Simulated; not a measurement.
# Ce3Pd3Sb3, r2SCAN: a self-consistent calculation at fixed positions

Program: an electronic-structure code (development build), plane waves with its own PAW datasets. The cell is a known structure type with other elements put in, at an estimated volume. It was generated, and needn't be a real material.

## Input

Lengths are in Å, energies in eV and positions fractional. Keys for the starting density, mixing and convergence are left out.

```yaml
crystal:
  lattice:
    - [7.90951, 0.0, 0.0]
    - [-3.954755, 6.849838, 0.0]
    - [0.0, 0.0, 4.045674]
  atoms:
    - { symbol: Ce, position: [0.585, 0.0, 0.5] }
    - { symbol: Ce, position: [0.415, 0.415, 0.5] }
    - { symbol: Ce, position: [0.0, 0.585, 0.5] }
    - { symbol: Pd, position: [0.0, 0.0, 0.5] }
    - { symbol: Sb, position: [0.245, 0.0, 0.0] }
    - { symbol: Sb, position: [0.755, 0.755, 0.0] }
    - { symbol: Sb, position: [0.0, 0.245, 0.0] }
    - { symbol: Pd, position: [0.3333, 0.6667, 0.0] }
    - { symbol: Pd, position: [0.6667, 0.3333, 0.0] }
kpoints:
  mp_grid: { grid: [3, 3, 5], shift: [0.0, 0.0, 0.5] }
magnetization:
  spin_polarized: false
scf:
  occupations: { method: fermi_dirac }
  lower_state_search: standard
hamiltonian:
  pseudopotentials: { kind: paw }
  xc: r2scan
basis:
  ecutwfc: 500
```

## Result

- Free energy: -60231.1425 eV per cell, -6692.3492 eV per atom (its zero depends on the PAW datasets)
- Energy extrapolated to zero smearing: -60230.7768 eV per cell
- Valence electrons: 135
- k-points at the start of the run: 12
- Spin: not polarised

Electrons near each atom are the smooth valence density's integral over a sphere (radii in Å: Ce 1.40, Pd 1.40, Sb 1.40). The spheres may overlap, only waves up to 11 Å⁻¹ are summed, and the values aren't ionic charges.

| Atom | Electrons |
|---|---|
| Ce 1 | 9.26 |
| Ce 2 | 9.26 |
| Ce 3 | 9.26 |
| Pd 4 | 17.41 |
| Sb 5 | 13.16 |
| Sb 6 | 13.16 |
| Sb 7 | 13.16 |
| Pd 8 | 17.30 |
| Pd 9 | 17.30 |

Long-wave Fourier components of the smooth valence density, as its integral over the cell times exp(-iG·r), in electrons:

| h k l | d, Å | Re | Im |
|---|---|---|---|
| 0 1 0 | 6.850 | 7.13 | 0.00 |
| 1 0 0 | 6.850 | 7.13 | 0.00 |
| 1 -1 0 | 6.850 | 7.12 | 0.00 |
| 0 0 1 | 4.046 | 26.6 | 0.00 |
| 1 1 0 | 3.955 | 23.5 | -8.44 |
| 1 -2 0 | 3.955 | 23.5 | -8.44 |
| 2 -1 0 | 3.955 | 23.5 | 8.44 |
| 0 1 1 | 3.483 | -11.3 | 0.00 |
| 0 1 -1 | 3.483 | -11.3 | 0.00 |
| 1 0 1 | 3.483 | -11.3 | 0.00 |
| 1 0 -1 | 3.483 | -11.3 | 0.00 |
| 1 -1 1 | 3.483 | -11.3 | 0.00 |
| 1 -1 -1 | 3.483 | -11.3 | 0.00 |
| 0 2 0 | 3.425 | 0.96 | 0.00 |

This state isn't known to be the ground state.
